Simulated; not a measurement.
# ClTiLi, a composed functional: a self-consistent calculation at fixed positions

Program: an electronic-structure code (development build), plane waves with its own PAW datasets. The cell is a known structure type with other elements put in, then strained and with its atoms displaced. It was generated, and needn't be a real material.

## Input

Lengths are in Å, energies in eV and positions fractional. Keys for the starting density, mixing and convergence are left out.

```yaml
crystal:
  lattice:
    - [0.059236, 2.917892, 2.969507]
    - [2.884444, -0.003529, 3.032272]
    - [2.869261, 2.965474, 0.011654]
  atoms:
    - { symbol: Cl, position: [0.493674, 0.495175, 0.513896] }
    - { symbol: Ti, position: [0.989597, 0.035479, 0.974059] }
    - { symbol: Li, position: [0.24721, 0.256924, 0.235589] }
kpoints:
  mp_grid: { grid: [5, 5, 5], shift: [0.5, 0.5, 0.0] }
magnetization:
  spin_polarized: false
scf:
  occupations: { method: fermi_dirac }
  lower_state_search: "off"
hamiltonian:
  pseudopotentials: { kind: paw }
  xc: { exchange: r2scan, correlation: pbe }
basis:
  ecutwfc: 500
```

## Result

- Free energy: -3790.7086 eV per cell, -1263.5695 eV per atom (its zero depends on the PAW datasets)
- Energy extrapolated to zero smearing: -3790.6285 eV per cell
- Valence electrons: 22
- k-points at the start of the run: 63
- Spin: not polarised

Electrons near each atom are the smooth valence density's integral over a sphere (radii in Å: Cl 1.28, Ti 1.40, Li 1.40). The spheres may overlap, only waves up to 11 Å⁻¹ are summed, and the values aren't ionic charges.

| Atom | Electrons |
|---|---|
| Cl 1 | 6.27 |
| Ti 2 | 10.73 |
| Li 3 | 3.19 |

Long-wave Fourier components of the smooth valence density, as its integral over the cell times exp(-iG·r), in electrons:

| h k l | d, Å | Re | Im |
|---|---|---|---|
| 0 1 0 | 3.409 | 3.73 | -3.89 |
| 1 1 1 | 3.406 | 3.88 | 2.08 |
| 0 0 1 | 3.386 | 4.07 | -0.28 |
| 1 0 0 | 3.314 | 3.96 | -1.57 |
| 1 1 0 | 2.994 | 8.72 | -0.86 |
| 1 0 1 | 2.943 | 8.52 | 1.29 |
| 0 1 1 | 2.846 | 8.40 | -0.69 |
| 0 1 -1 | 2.117 | 8.11 | -2.02 |
| 1 2 1 | 2.090 | 8.27 | -1.08 |
| 2 1 1 | 2.081 | 8.27 | 0.53 |
| 1 1 2 | 2.062 | 8.08 | 0.93 |
| 1 0 -1 | 2.037 | 7.99 | -0.42 |
| 1 -1 0 | 2.030 | 7.81 | 1.55 |
| 1 2 0 | 1.813 | 3.19 | -0.32 |

This state isn't known to be the ground state.
